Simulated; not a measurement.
# K2Sm2S4, PBE: a self-consistent calculation at fixed positions

Program: an electronic-structure code (development build), plane waves with its own PAW datasets. The cell is a known structure type with other elements put in, at an estimated volume. It was generated, and needn't be a real material.

## Input

Lengths are in Å, energies in eV and positions fractional. Keys for the starting density, mixing and convergence are left out.

```yaml
crystal:
  lattice:
    - [4.10046201, 7.10218828, 0.0]
    - [-2.05023101, 3.55109414, 0.0]
    - [0.0, -2.36739576, 7.34749497]
  atoms:
    - { symbol: K, position: [0.0, 0.0, 0.0] }
    - { symbol: K, position: [0.5, 0.0, 0.0] }
    - { symbol: Sm, position: [0.25, 0.5, 0.5], spin: 5.0 }
    - { symbol: Sm, position: [0.75, 0.5, 0.5], spin: 5.0 }
    - { symbol: S, position: [0.1208, 0.2416, 0.7248] }
    - { symbol: S, position: [0.6208, 0.2416, 0.7248] }
    - { symbol: S, position: [0.3792, 0.7584, 0.2752] }
    - { symbol: S, position: [0.8792, 0.7584, 0.2752] }
kpoints:
  mp_grid: { grid: [3, 5, 3], shift: [0.5, 0.0, 0.0] }
magnetization:
  spin_polarized: true
scf:
  occupations: { method: fermi_dirac }
hamiltonian:
  pseudopotentials: { kind: paw }
  xc: pbe
basis:
  ecutwfc: 420
```

## Result

- Free energy: -23186.4023 eV per cell, -2898.3003 eV per atom (its zero depends on the PAW datasets)
- Energy extrapolated to zero smearing: -23186.2056 eV per cell
- Valence electrons: 74
- k-points at the start of the run: 23 (the crystal's symmetry wasn't imposed)
- Spin: collinear
- Total spin moment of the cell: about 10.0 μB

Electrons near each atom are the smooth valence density's integral over a sphere (radii in Å: K 1.40, Sm 1.40, S 1.32). The spheres may overlap, only waves up to 11 Å⁻¹ are summed, and the values aren't ionic charges. The spin moments are the program's own, from other spheres that don't overlap.

| Atom | Electrons | Spin moment, μB |
|---|---|---|
| K 1 | 7.88 | -0.01 |
| K 2 | 7.88 | -0.01 |
| Sm 3 | 13.61 | 5.27 |
| Sm 4 | 13.61 | 5.27 |
| S 5 | 5.32 | -0.16 |
| S 6 | 5.32 | -0.16 |
| S 7 | 5.32 | -0.16 |
| S 8 | 5.32 | -0.16 |

Long-wave Fourier components of the smooth valence density, as its integral over the cell times exp(-iG·r), in electrons:

| h k l | d, Å | Re | Im |
|---|---|---|---|
| 0 0 1 | 7.348 | -15.6 | 0.00 |
| 0 0 2 | 3.674 | 18.6 | 0.00 |
| 0 1 0 | 3.506 | -7.52 | 0.00 |
| 2 0 0 | 3.506 | -7.52 | 0.00 |
| 2 1 -1 | 3.506 | -7.52 | 0.00 |
| 0 1 -1 | 3.380 | 17.6 | 0.00 |
| 2 0 -1 | 3.380 | 17.6 | 0.00 |
| 2 1 0 | 3.380 | 17.6 | 0.00 |
| 0 1 1 | 2.985 | 37.8 | 0.00 |
| 2 0 1 | 2.985 | 37.8 | 0.00 |
| 2 1 -2 | 2.985 | 37.8 | 0.00 |
| 0 1 -2 | 2.765 | -4.19 | 0.00 |
| 2 0 -2 | 2.765 | -4.19 | 0.00 |
| 2 1 1 | 2.765 | -4.19 | 0.00 |

This state isn't known to be the ground state. An open f shell has many self-consistent states, and a run often ends in a higher one.
